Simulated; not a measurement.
# AlN, a composed functional: a self-consistent calculation at fixed positions

Program: an electronic-structure code (development build), plane waves with its own PAW datasets. The cell is a known structure type with other elements put in, at an estimated volume. It was generated, and needn't be a real material.

## Input

Lengths are in Å, energies in eV and positions fractional. Keys for the starting density, mixing and convergence are left out.

```yaml
crystal:
  lattice:
    - [0.0, 2.11898, 2.11898]
    - [2.11898, 0.0, 2.11898]
    - [2.11898, 2.11898, 0.0]
  atoms:
    - { symbol: Al, position: [0.0, 0.0, 0.0] }
    - { symbol: "N", position: [0.5, 0.5, 0.5] }
kpoints:
  mp_grid: { grid: [7, 7, 7], shift: [0.0, 0.0, 0.0] }
magnetization:
  spin_polarized: false
scf:
  occupations: { method: fermi_dirac }
  lower_state_search: "off"
hamiltonian:
  pseudopotentials: { kind: paw }
  xc: { exchange: r2scan, correlation: pbe }
basis:
  ecutwfc: 500
```

## Result

- Free energy: -928.1054 eV per cell, -464.0527 eV per atom (its zero depends on the PAW datasets)
- Energy extrapolated to zero smearing: -928.1054 eV per cell
- Valence electrons: 8
- k-points at the start of the run: 20
- Spin: not polarised

Electrons near each atom are the smooth valence density's integral over a sphere (radii in Å: Al 1.40, N 1.02). The spheres may overlap, only waves up to 11 Å⁻¹ are summed, and the values aren't ionic charges.

| Atom | Electrons |
|---|---|
| Al 1 | 2.66 |
| N 2 | 5.09 |

Long-wave Fourier components of the smooth valence density, as its integral over the cell times exp(-iG·r), in electrons:

| h k l | d, Å | Re | Im |
|---|---|---|---|
| 0 0 1 | 2.447 | -2.81 | 0.00 |
| 0 1 0 | 2.447 | -2.81 | 0.00 |
| 1 0 0 | 2.447 | -2.81 | 0.00 |
| 1 1 1 | 2.447 | -2.81 | 0.00 |
| 0 1 1 | 2.119 | 2.26 | 0.00 |
| 1 0 1 | 2.119 | 2.26 | 0.00 |
| 1 1 0 | 2.119 | 2.26 | 0.00 |
| 0 1 -1 | 1.498 | 0.84 | 0.00 |
| 1 0 -1 | 1.498 | 0.84 | 0.00 |
| 1 1 2 | 1.498 | 0.84 | 0.00 |
| 1 2 1 | 1.498 | 0.84 | 0.00 |
| 1 -1 0 | 1.498 | 0.84 | 0.00 |
| 2 1 1 | 1.498 | 0.84 | 0.00 |
| 0 1 2 | 1.278 | -0.57 | 0.00 |

This state isn't known to be the ground state.
